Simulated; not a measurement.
# Ir2CB2Ce, PBE: a self-consistent calculation at fixed positions

Program: an electronic-structure code (development build), plane waves with its own PAW datasets. The cell is strained, with displaced atoms. It was generated, and needn't be a real material.

## Input

Lengths are in Å, energies in eV and positions fractional. Keys for the starting density, mixing and convergence are left out.

```yaml
crystal:
  lattice:
    - [0.027017, 3.759408, -0.01388]
    - [3.725765, 0.027017, 0.048597]
    - [1.811007, 1.911888, -5.112228]
  atoms:
    - { symbol: Ir, position: [0.799555, 0.234769, 0.490937] }
    - { symbol: Ir, position: [0.251361, 0.70893, 0.530049] }
    - { symbol: C, position: [0.993705, 0.994139, 0.976542] }
    - { symbol: B, position: [0.196111, 0.162582, 0.6981] }
    - { symbol: B, position: [0.883086, 0.890726, 0.282568] }
    - { symbol: Ce, position: [0.483998, 0.493584, 0.037155] }
kpoints:
  mp_grid: { grid: [5, 5, 4], shift: [0.0, 0.5, 0.5] }
magnetization:
  spin_polarized: false
scf:
  occupations: { method: fermi_dirac }
  lower_state_search: "off"
hamiltonian:
  pseudopotentials: { kind: paw }
  xc: pbe
basis:
  ecutwfc: 420
```

## Result

- Free energy: -31011.3389 eV per cell, -5168.5565 eV per atom (its zero depends on the PAW datasets)
- Energy extrapolated to zero smearing: -31011.2798 eV per cell
- Valence electrons: 56
- k-points at the start of the run: 50
- Spin: not polarised

Electrons near each atom are the smooth valence density's integral over a sphere (radii in Å: Ir 1.40, C 1.06, B 1.15, Ce 1.40). The spheres may overlap, only waves up to 11 Å⁻¹ are summed, and the values aren't ionic charges.

| Atom | Electrons |
|---|---|
| Ir 1 | 16.65 |
| Ir 2 | 16.61 |
| C 3 | 4.18 |
| B 4 | 4.02 |
| B 5 | 3.52 |
| Ce 6 | 9.46 |

Long-wave Fourier components of the smooth valence density, as its integral over the cell times exp(-iG·r), in electrons:

| h k l | d, Å | Re | Im |
|---|---|---|---|
| 0 0 1 | 5.128 | -17.4 | 0.28 |
| 1 0 1 | 3.538 | -1.44 | 1.06 |
| 0 1 0 | 3.530 | -2.67 | -0.85 |
| 1 0 0 | 3.521 | 2.25 | -1.53 |
| 0 1 1 | 3.472 | -1.98 | 1.34 |
| 1 1 1 | 2.665 | -9.60 | 0.12 |
| 1 -1 0 | 2.627 | -8.42 | 5.81 |
| 0 0 2 | 2.564 | 19.1 | -3.22 |
| 0 1 -1 | 2.552 | 0.30 | 0.11 |
| 1 0 2 | 2.539 | -4.49 | 2.55 |
| 1 0 -1 | 2.520 | -7.30 | -0.24 |
| 0 1 2 | 2.487 | -0.18 | 2.17 |
| 1 1 0 | 2.378 | 18.7 | 0.93 |
| 1 -1 1 | 2.361 | 17.8 | -5.98 |

This state isn't known to be the ground state.
